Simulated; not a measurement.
# Ca2O10RbTa3, PBE: a self-consistent calculation at fixed positions

Program: an electronic-structure code (development build), plane waves with its own PAW datasets. The cell matches entry 1522042 of the Crystallography Open Database, at 1.040 times its volume per atom.

## Input

Lengths are in Å, energies in eV and positions fractional. Keys for the starting density, mixing and convergence are left out.

```yaml
crystal:
  lattice:
    - [3.90855, 0.0, 0.0]
    - [0.0, 3.90855, 0.0]
    - [0.0, 0.0, 15.243884]
  atoms:
    - { symbol: Ca, position: [0.5, 0.5, 0.146] }
    - { symbol: Ca, position: [0.5, 0.5, 0.854] }
    - { symbol: O, position: [0.0, 0.0, 0.404] }
    - { symbol: O, position: [0.0, 0.0, 0.596] }
    - { symbol: O, position: [0.0, 0.5, 0.264] }
    - { symbol: O, position: [0.5, 0.0, 0.264] }
    - { symbol: O, position: [0.0, 0.5, 0.736] }
    - { symbol: O, position: [0.5, 0.0, 0.736] }
    - { symbol: O, position: [0.0, 0.5, 0.0] }
    - { symbol: O, position: [0.5, 0.0, 0.0] }
    - { symbol: O, position: [0.0, 0.0, 0.122] }
    - { symbol: O, position: [0.0, 0.0, 0.878] }
    - { symbol: Rb, position: [0.5, 0.5, 0.5] }
    - { symbol: Ta, position: [0.0, 0.0, 0.0] }
    - { symbol: Ta, position: [0.0, 0.0, 0.2835] }
    - { symbol: Ta, position: [0.0, 0.0, 0.7165] }
kpoints:
  mp_grid: { grid: [5, 5, 2], shift: [0.0, 0.0, 0.5] }
magnetization:
  spin_polarized: false
scf:
  occupations: { method: cold, width: 0.1019 }
  lower_state_search: "off"
hamiltonian:
  pseudopotentials: { kind: paw }
  xc: pbe
basis:
  ecutwfc: 420
```

## Result

- Free energy: -42392.5569 eV per cell, -2649.5348 eV per atom (its zero depends on the PAW datasets)
- Energy extrapolated to zero smearing: -42392.5569 eV per cell
- Valence electrons: 128
- k-points at the start of the run: 6
- Spin: not polarised

Electrons near each atom are the smooth valence density's integral over a sphere (radii in Å: Ca 1.40, O 0.95, Rb 1.40, Ta 1.40). The spheres may overlap, only waves up to 11 Å⁻¹ are summed, and the values aren't ionic charges.

| Atom | Electrons |
|---|---|
| Ca 1 | 8.31 |
| Ca 2 | 8.31 |
| O 3 | 5.66 |
| O 4 | 5.66 |
| O 5 | 5.80 |
| O 6 | 5.80 |
| O 7 | 5.80 |
| O 8 | 5.80 |
| O 9 | 5.84 |
| O 10 | 5.84 |
| O 11 | 5.78 |
| O 12 | 5.78 |
| Rb 13 | 7.44 |
| Ta 14 | 12.56 |
| Ta 15 | 12.01 |
| Ta 16 | 12.01 |

Long-wave Fourier components of the smooth valence density, as its integral over the cell times exp(-iG·r), in electrons:

| h k l | d, Å | Re | Im |
|---|---|---|---|
| 0 0 1 | 15.244 | 18.9 | 0.00 |
| 0 0 2 | 7.622 | -12.8 | 0.00 |
| 0 0 3 | 5.081 | 12.4 | 0.00 |
| 0 1 0 | 3.909 | 26.5 | 0.00 |
| 1 0 0 | 3.909 | 26.5 | 0.00 |
| 0 0 4 | 3.811 | 24.2 | 0.00 |
| 0 1 1 | 3.786 | 0.97 | 0.00 |
| 0 1 -1 | 3.786 | 0.97 | 0.00 |
| 1 0 1 | 3.786 | 0.97 | 0.00 |
| 1 0 -1 | 3.786 | 0.97 | 0.00 |
| 0 1 2 | 3.478 | -3.87 | 0.00 |
| 0 1 -2 | 3.478 | -3.87 | 0.00 |
| 1 0 2 | 3.478 | -3.87 | 0.00 |
| 1 0 -2 | 3.478 | -3.87 | 0.00 |

This state isn't known to be the ground state.
